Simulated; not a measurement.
# N4P2Li2, HSE06: a self-consistent calculation at fixed positions

Program: an electronic-structure code (development build), plane waves with its own PAW datasets. The cell is strained, with displaced atoms. It was generated, and needn't be a real material.

## Input

Lengths are in Å, energies in eV and positions fractional. Keys for the starting density, mixing and convergence are left out.

```yaml
crystal:
  lattice:
    - [0.0723, 4.591235, -0.093466]
    - [4.586736, 0.0723, -0.108482]
    - [2.413909, 2.404477, -3.731687]
  atoms:
    - { symbol: "N", position: [0.370632, 0.302228, 0.744248] }
    - { symbol: "N", position: [0.695671, 0.133726, 0.249439] }
    - { symbol: "N", position: [0.883289, 0.963098, 0.754836] }
    - { symbol: "N", position: [0.049743, 0.615243, 0.245176] }
    - { symbol: P, position: [0.99644, 0.006725, 0.997264] }
    - { symbol: P, position: [0.765999, 0.256906, 0.483002] }
    - { symbol: Li, position: [0.512914, 0.505449, 0.991429] }
    - { symbol: Li, position: [0.241396, 0.754427, 0.495834] }
kpoints:
  mp_grid: { grid: [3, 3, 3], shift: [0, 0, 0] }
magnetization:
  spin_polarized: false
scf:
  occupations: { method: fermi_dirac }
hamiltonian:
  pseudopotentials: { kind: paw }
  xc: hse06
basis:
  ecutwfc: 420
```

## Result

The hybrid ran on the mesh above. Its free energy and density were then corrected to a 5×5×5 mesh, by adding the change that a PBE run showed between the two meshes.

- Free energy: -3463.6957 eV per cell, -432.9620 eV per atom (its zero depends on the PAW datasets)
- Valence electrons: 36
- k-points at the start of the run: 14
- Spin: not polarised

Electrons near each atom are the smooth valence density's integral over a sphere (radii in Å: N 1.02, P 1.39, Li 1.40). The spheres may overlap, only waves up to 11 Å⁻¹ are summed, and the values aren't ionic charges.

| Atom | Electrons |
|---|---|
| N 1 | 5.31 |
| N 2 | 5.27 |
| N 3 | 5.33 |
| N 4 | 5.41 |
| P 5 | 7.45 |
| P 6 | 7.44 |
| Li 7 | 3.29 |
| Li 8 | 3.24 |

Long-wave Fourier components of the smooth valence density, as the integral over the cell of the density times exp(-iG·r), in electrons:

| h k l | d, Å | Re | Im |
|---|---|---|---|
| 0 1 1 | 3.956 | 2.86 | 3.49 |
| 1 0 1 | 3.947 | 3.32 | -2.27 |
| 1 0 0 | 3.809 | 3.28 | 2.73 |
| 0 1 0 | 3.795 | 2.42 | -3.47 |
| 0 0 1 | 3.626 | 0.13 | -0.10 |
| 1 1 1 | 3.291 | 0.19 | 0.46 |
| 1 -1 0 | 3.194 | -0.20 | 0.12 |
| 1 1 2 | 2.515 | 5.29 | -9.96 |
| 1 -1 -1 | 2.402 | 5.11 | -10.5 |
| 1 -1 1 | 2.391 | 4.59 | 10.7 |
| 1 1 0 | 2.366 | 4.96 | 9.32 |
| 2 0 1 | 2.293 | -3.82 | -0.07 |
| 0 2 1 | 2.291 | -3.29 | -0.04 |
| 0 1 2 | 2.179 | -2.55 | 3.23 |

This state isn't known to be the ground state.
